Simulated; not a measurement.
# Na2I2O6, a composed functional: a self-consistent calculation at fixed positions

Program: an electronic-structure code (development build), plane waves with its own PAW datasets. The cell is disordered. It was generated, and needn't be a real material.

## Input

Lengths are in Å, energies in eV and positions fractional. Keys for the starting density, mixing and convergence are left out.

```yaml
crystal:
  lattice:
    - [5.446115, 0.154904, 1.512191]
    - [0.162618, 5.870546, 1.782356]
    - [-1.435554, -0.267301, 4.857059]
  atoms:
    - { symbol: Na, position: [0.174106, 0.948171, 0.796253] }
    - { symbol: Na, position: [0.483051, 0.154156, 0.25766] }
    - { symbol: I, position: [0.913963, 0.625155, 0.478153] }
    - { symbol: I, position: [0.948991, 0.356444, 0.047978] }
    - { symbol: O, position: [0.527365, 0.726433, 0.21657] }
    - { symbol: O, position: [0.624303, 0.244412, 0.742776] }
    - { symbol: O, position: [0.499832, 0.576425, 0.914242] }
    - { symbol: O, position: [0.251452, 0.571824, 0.184849] }
    - { symbol: O, position: [0.294268, 0.399872, 0.751568] }
    - { symbol: O, position: [0.72934, 0.84214, 0.800241] }
kpoints:
  mp_grid: { grid: [3, 3, 4], shift: [0.5, 0.0, 0.0] }
magnetization:
  spin_polarized: false
scf:
  occupations: { method: fermi_dirac }
  lower_state_search: "off"
hamiltonian:
  pseudopotentials: { kind: paw }
  xc: { exchange: r2scan, correlation: pbe }
basis:
  ecutwfc: 500
```

## Result

- Free energy: -21420.7575 eV per cell, -2142.0758 eV per atom (its zero depends on the PAW datasets)
- Energy extrapolated to zero smearing: -21420.6844 eV per cell
- Valence electrons: 88
- k-points at the start of the run: 19
- Spin: not polarised

Electrons near each atom are the smooth valence density's integral over a sphere (radii in Å: Na 1.40, I 1.40, O 0.95). The spheres may overlap, only waves up to 11 Å⁻¹ are summed, and the values aren't ionic charges.

| Atom | Electrons |
|---|---|
| Na 1 | 8.14 |
| Na 2 | 8.16 |
| I 3 | 14.80 |
| I 4 | 14.95 |
| O 5 | 5.32 |
| O 6 | 5.29 |
| O 7 | 5.21 |
| O 8 | 5.36 |
| O 9 | 5.32 |
| O 10 | 5.31 |

Long-wave Fourier components of the smooth valence density, as its integral over the cell times exp(-iG·r), in electrons:

| h k l | d, Å | Re | Im |
|---|---|---|---|
| 0 1 0 | 5.930 | -19.0 | 1.17 |
| 1 0 0 | 5.600 | 4.13 | 3.49 |
| 0 0 1 | 4.942 | 10.8 | 2.26 |
| 1 1 0 | 4.382 | -12.5 | -0.26 |
| 0 1 1 | 4.301 | -2.04 | -4.30 |
| 1 -1 0 | 3.819 | -7.42 | -4.07 |
| 1 0 -1 | 3.797 | -3.24 | -7.13 |
| 1 0 1 | 3.620 | -2.98 | -2.24 |
| 1 1 1 | 3.510 | 9.17 | -5.35 |
| 0 1 -1 | 3.436 | -1.14 | -17.0 |
| 1 -1 -1 | 3.320 | -6.62 | 6.50 |
| 1 1 -1 | 3.088 | 12.5 | -23.1 |
| 0 2 0 | 2.965 | -3.30 | -2.49 |
| 0 2 1 | 2.839 | -16.8 | 22.5 |

This state isn't known to be the ground state.
